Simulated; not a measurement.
# Pt3Zr3Ge3, PBE: a self-consistent calculation at fixed positions

Program: an electronic-structure code (development build), plane waves with its own PAW datasets. The cell is a known structure type with other elements put in, at an estimated volume. It was generated, and needn't be a real material.

## Input

Lengths are in Å, energies in eV and positions fractional. Keys for the starting density, mixing and convergence are left out.

```yaml
crystal:
  lattice:
    - [6.758488, 0.0, 0.0]
    - [-3.379244, 5.853025, 0.0]
    - [0.0, 0.0, 3.613395]
  atoms:
    - { symbol: Pt, position: [0.3333, 0.6667, 0.0] }
    - { symbol: Pt, position: [0.6667, 0.3333, 0.0] }
    - { symbol: Zr, position: [0.605, 0.0, 0.5] }
    - { symbol: Zr, position: [0.395, 0.395, 0.5] }
    - { symbol: Zr, position: [0.0, 0.605, 0.5] }
    - { symbol: Pt, position: [0.0, 0.0, 0.5] }
    - { symbol: Ge, position: [0.265, 0.0, 0.0] }
    - { symbol: Ge, position: [0.735, 0.735, 0.0] }
    - { symbol: Ge, position: [0.0, 0.265, 0.0] }
kpoints:
  mp_grid: { grid: [3, 3, 5], shift: [0.0, 0.0, 0.5] }
magnetization:
  spin_polarized: false
scf:
  occupations: { method: fermi_dirac }
  lower_state_search: "off"
hamiltonian:
  pseudopotentials: { kind: paw }
  xc: pbe
basis:
  ecutwfc: 420
```

## Result

- Free energy: -63011.6121 eV per cell, -7001.2902 eV per atom (its zero depends on the PAW datasets)
- Energy extrapolated to zero smearing: -63011.5334 eV per cell
- Valence electrons: 132
- k-points at the start of the run: 12
- Spin: not polarised

Electrons near each atom are the smooth valence density's integral over a sphere (radii in Å: Pt 1.40, Zr 1.40, Ge 1.40). The spheres may overlap, only waves up to 11 Å⁻¹ are summed, and the values aren't ionic charges.

| Atom | Electrons |
|---|---|
| Pt 1 | 17.52 |
| Pt 2 | 17.52 |
| Zr 3 | 10.28 |
| Zr 4 | 10.28 |
| Zr 5 | 10.28 |
| Pt 6 | 17.54 |
| Ge 7 | 13.49 |
| Ge 8 | 13.49 |
| Ge 9 | 13.49 |

Long-wave Fourier components of the smooth valence density, as the integral over the cell of the density times exp(-iG·r), in electrons:

| h k l | d, Å | Re | Im |
|---|---|---|---|
| 0 1 0 | 5.853 | 4.41 | 0.00 |
| 1 0 0 | 5.853 | 4.41 | 0.00 |
| 1 -1 0 | 5.853 | 4.39 | 0.00 |
| 0 0 1 | 3.613 | 22.9 | 0.00 |
| 1 1 0 | 3.379 | 15.1 | -7.64 |
| 1 -2 0 | 3.379 | 15.1 | -7.64 |
| 2 -1 0 | 3.379 | 15.1 | 7.64 |
| 0 1 1 | 3.075 | -10.7 | 0.00 |
| 0 1 -1 | 3.075 | -10.7 | 0.00 |
| 1 0 1 | 3.075 | -10.7 | 0.00 |
| 1 0 -1 | 3.075 | -10.7 | 0.00 |
| 1 -1 1 | 3.075 | -10.7 | 0.00 |
| 1 -1 -1 | 3.075 | -10.7 | 0.00 |
| 0 2 0 | 2.926 | -0.70 | 0.00 |

This state isn't known to be the ground state.
